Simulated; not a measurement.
# O3Se2Co2La2, a composed functional: a self-consistent calculation at fixed positions

Program: an electronic-structure code (development build), plane waves with its own PAW datasets. The cell matches entry 4102406 of the Crystallography Open Database, at 1.017 times its volume per atom.

## Input

Lengths are in Å, energies in eV and positions fractional. Keys for the starting density, mixing and convergence are left out.

```yaml
crystal:
  lattice:
    - [-2.04604036, 2.04601019, 9.26014628]
    - [2.04604036, -2.04601019, 9.26014628]
    - [2.04604036, 2.04601019, -9.26014628]
  atoms:
    - { symbol: O, position: [0.25, 0.75, 0.5] }
    - { symbol: O, position: [0.75, 0.25, 0.5] }
    - { symbol: O, position: [0.5, 0.5, 0.0] }
    - { symbol: Se, position: [0.09533, 0.09533, 0.0] }
    - { symbol: Se, position: [0.90467, 0.90467, 0.0] }
    - { symbol: Co, position: [0.0, 0.5, 0.5] }
    - { symbol: Co, position: [0.5, 0.0, 0.5] }
    - { symbol: La, position: [0.6837, 0.6837, 0.0] }
    - { symbol: La, position: [0.3163, 0.3163, 0.0] }
kpoints:
  mp_grid: { grid: [5, 5, 6], shift: [0.0, 0.0, 0.5] }
magnetization:
  spin_polarized: false
scf:
  occupations: { method: fermi_dirac }
  lower_state_search: "off"
hamiltonian:
  pseudopotentials: { kind: paw }
  xc: { exchange: { slater: 0.24, pbe: 0.76 }, correlation: pbe }
basis:
  ecutwfc: 420
```

## Result

- Free energy: -35168.2652 eV per cell, -3907.5850 eV per atom (its zero depends on the PAW datasets)
- Energy extrapolated to zero smearing: -35168.1116 eV per cell
- Valence electrons: 106
- k-points at the start of the run: 75
- Spin: not polarised

Electrons near each atom are the smooth valence density's integral over a sphere (radii in Å: O 0.95, Se 1.40, Co 1.39, La 1.40). The spheres may overlap, only waves up to 11 Å⁻¹ are summed, and the values aren't ionic charges.

| Atom | Electrons |
|---|---|
| O 1 | 5.68 |
| O 2 | 5.68 |
| O 3 | 5.56 |
| Se 4 | 15.01 |
| Se 5 | 15.01 |
| Co 6 | 16.44 |
| Co 7 | 16.44 |
| La 8 | 8.24 |
| La 9 | 8.24 |

Long-wave Fourier components of the smooth valence density, as its integral over the cell times exp(-iG·r), in electrons:

| h k l | d, Å | Re | Im |
|---|---|---|---|
| 1 1 -1 | 9.260 | 25.0 | 0.00 |
| 2 2 -2 | 4.630 | 24.7 | 0.00 |
| 0 1 0 | 3.996 | 11.1 | 0.00 |
| 1 0 -1 | 3.996 | 11.1 | 0.00 |
| 0 1 -1 | 3.996 | 11.1 | 0.00 |
| 1 0 0 | 3.996 | 11.1 | 0.00 |
| 1 2 -1 | 3.411 | -0.73 | 0.00 |
| 2 1 -2 | 3.411 | -0.73 | 0.00 |
| 1 2 -2 | 3.411 | -0.73 | 0.00 |
| 2 1 -1 | 3.411 | -0.73 | 0.00 |
| 3 3 -3 | 3.087 | 7.38 | 0.00 |
| 0 0 1 | 2.893 | -0.46 | 0.00 |
| 1 -1 0 | 2.893 | -0.46 | 0.00 |
| 0 2 -1 | 2.762 | -8.50 | 0.00 |

This state isn't known to be the ground state.
